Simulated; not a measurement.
# Tm2Ir4, PBE: a self-consistent calculation at fixed positions

Program: an electronic-structure code (development build), plane waves with its own PAW datasets. The cell is strained, with displaced atoms. It was generated, and needn't be a real material.

## Input

Lengths are in Å, energies in eV and positions fractional. Keys for the starting density, mixing and convergence are left out.

```yaml
crystal:
  lattice:
    - [-0.000836, 3.676193, 3.677506]
    - [3.678999, -0.001191, 3.677862]
    - [3.676717, 3.674265, 0.001091]
  atoms:
    - { symbol: Tm, position: [0.028112, 0.004934, 0.959856] }
    - { symbol: Tm, position: [0.220109, 0.213761, 0.233888] }
    - { symbol: Ir, position: [0.677017, 0.568106, 0.594931] }
    - { symbol: Ir, position: [0.155892, 0.631814, 0.614622] }
    - { symbol: Ir, position: [0.609607, 0.646955, 0.1839] }
    - { symbol: Ir, position: [0.6398, 0.05286, 0.683653] }
kpoints:
  mp_grid: { grid: [4, 4, 4], shift: [0.0, 0.0, 0.0] }
magnetization:
  spin_polarized: false
scf:
  occupations: { method: fermi_dirac }
  lower_state_search: "off"
hamiltonian:
  pseudopotentials: { kind: paw }
  xc: pbe
basis:
  ecutwfc: 420
```

## Result

- Free energy: -73563.6257 eV per cell, -12260.6043 eV per atom (its zero depends on the PAW datasets)
- Energy extrapolated to zero smearing: -73563.2648 eV per cell
- Valence electrons: 114
- k-points at the start of the run: 36
- Spin: not polarised

Electrons near each atom are the smooth valence density's integral over a sphere (radii in Å: Tm 1.40, Ir 1.40). The spheres may overlap, only waves up to 11 Å⁻¹ are summed, and the values aren't ionic charges.

| Atom | Electrons |
|---|---|
| Tm 1 | 21.16 |
| Tm 2 | 21.28 |
| Ir 3 | 16.68 |
| Ir 4 | 16.52 |
| Ir 5 | 16.91 |
| Ir 6 | 16.42 |

Long-wave Fourier components of the smooth valence density, as its integral over the cell times exp(-iG·r), in electrons:

| h k l | d, Å | Re | Im |
|---|---|---|---|
| 0 1 0 | 4.247 | 6.82 | 2.16 |
| 1 0 0 | 4.247 | 5.17 | -2.67 |
| 1 1 1 | 4.246 | -15.4 | 6.77 |
| 0 0 1 | 4.244 | -0.43 | 1.90 |
| 0 1 1 | 3.678 | 11.7 | -1.64 |
| 1 1 0 | 3.677 | -0.40 | -11.8 |
| 1 0 1 | 3.676 | -1.53 | -2.88 |
| 1 -1 0 | 2.601 | 27.7 | -0.30 |
| 1 2 1 | 2.601 | 25.6 | -4.64 |
| 1 0 -1 | 2.600 | 27.0 | -8.30 |
| 2 1 1 | 2.600 | 25.2 | 7.95 |
| 0 1 -1 | 2.599 | 30.8 | -9.97 |
| 1 1 2 | 2.599 | 27.9 | 11.2 |
| 0 2 1 | 2.219 | 4.84 | 30.3 |

This state isn't known to be the ground state.
